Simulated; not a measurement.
# Ce4Co2YGe4, a composed functional: a self-consistent calculation at fixed positions

Program: an electronic-structure code (development build), plane waves with its own PAW datasets. The cell is a known structure type with other elements put in, then strained and with its atoms displaced. It was generated, and needn't be a real material.

## Input

Lengths are in Å, energies in eV and positions fractional. Keys for the starting density, mixing and convergence are left out.

```yaml
crystal:
  lattice:
    - [-0.012319, 4.403791, 0.007097]
    - [7.993757, -2.224532, -0.013394]
    - [2.200977, -0.017545, -6.874555]
  atoms:
    - { symbol: Ce, position: [0.341027, 0.682937, 0.940411] }
    - { symbol: Ce, position: [0.649811, 0.311411, 0.053467] }
    - { symbol: Ce, position: [0.588946, 0.181528, 0.621674] }
    - { symbol: Ce, position: [0.394557, 0.797618, 0.370557] }
    - { symbol: Co, position: [0.203098, 0.442262, 0.356442] }
    - { symbol: Co, position: [0.802277, 0.56439, 0.62271] }
    - { symbol: "Y", position: [0.014088, 0.014338, 0.989462] }
    - { symbol: Ge, position: [0.074362, 0.136575, 0.349794] }
    - { symbol: Ge, position: [0.940404, 0.852713, 0.661564] }
    - { symbol: Ge, position: [0.209522, 0.425189, 0.730827] }
    - { symbol: Ge, position: [0.799162, 0.579689, 0.286535] }
kpoints:
  mp_grid: { grid: [4, 3, 3], shift: [0.5, 0.5, 0.0] }
magnetization:
  spin_polarized: false
scf:
  occupations: { method: cold, width: 0.024 }
  lower_state_search: "off"
hamiltonian:
  pseudopotentials: { kind: paw }
  xc: { exchange: pbe, correlation: pbe }
basis:
  ecutwfc: 420
```

## Result

- Free energy: -57589.1743 eV per cell, -5235.3795 eV per atom (its zero depends on the PAW datasets)
- Energy extrapolated to zero smearing: -57589.1737 eV per cell
- Valence electrons: 149
- k-points at the start of the run: 18
- Spin: not polarised

Electrons near each atom are the smooth valence density's integral over a sphere (radii in Å: Ce 1.40, Co 1.39, Y 1.40, Ge 1.40). The spheres may overlap, only waves up to 11 Å⁻¹ are summed, and the values aren't ionic charges.

| Atom | Electrons |
|---|---|
| Ce 1 | 9.37 |
| Ce 2 | 9.40 |
| Ce 3 | 9.38 |
| Ce 4 | 9.39 |
| Co 5 | 16.72 |
| Co 6 | 16.79 |
| Y 7 | 8.97 |
| Ge 8 | 13.07 |
| Ge 9 | 13.09 |
| Ge 10 | 13.13 |
| Ge 11 | 13.20 |

Long-wave Fourier components of the smooth valence density, as its integral over the cell times exp(-iG·r), in electrons:

| h k l | d, Å | Re | Im |
|---|---|---|---|
| 0 1 0 | 7.604 | -27.9 | 1.00 |
| 0 0 1 | 6.872 | -26.4 | 0.00 |
| 0 1 1 | 6.114 | 4.79 | -0.56 |
| 0 1 -1 | 4.464 | 19.2 | -3.86 |
| 1 -1 0 | 4.235 | 14.7 | -1.58 |
| 1 0 0 | 4.225 | 23.5 | -2.82 |
| 0 2 1 | 3.866 | -20.0 | 2.24 |
| 0 2 0 | 3.802 | 16.1 | -4.32 |
| 1 -1 -1 | 3.757 | -14.5 | 2.58 |
| 1 0 1 | 3.738 | -18.7 | -1.48 |
| 0 1 2 | 3.567 | 21.9 | -2.36 |
| 1 0 -1 | 3.474 | -2.95 | -2.39 |
| 1 -1 1 | 3.471 | 3.51 | 3.27 |
| 0 0 2 | 3.436 | -15.8 | 3.51 |

This state isn't known to be the ground state.
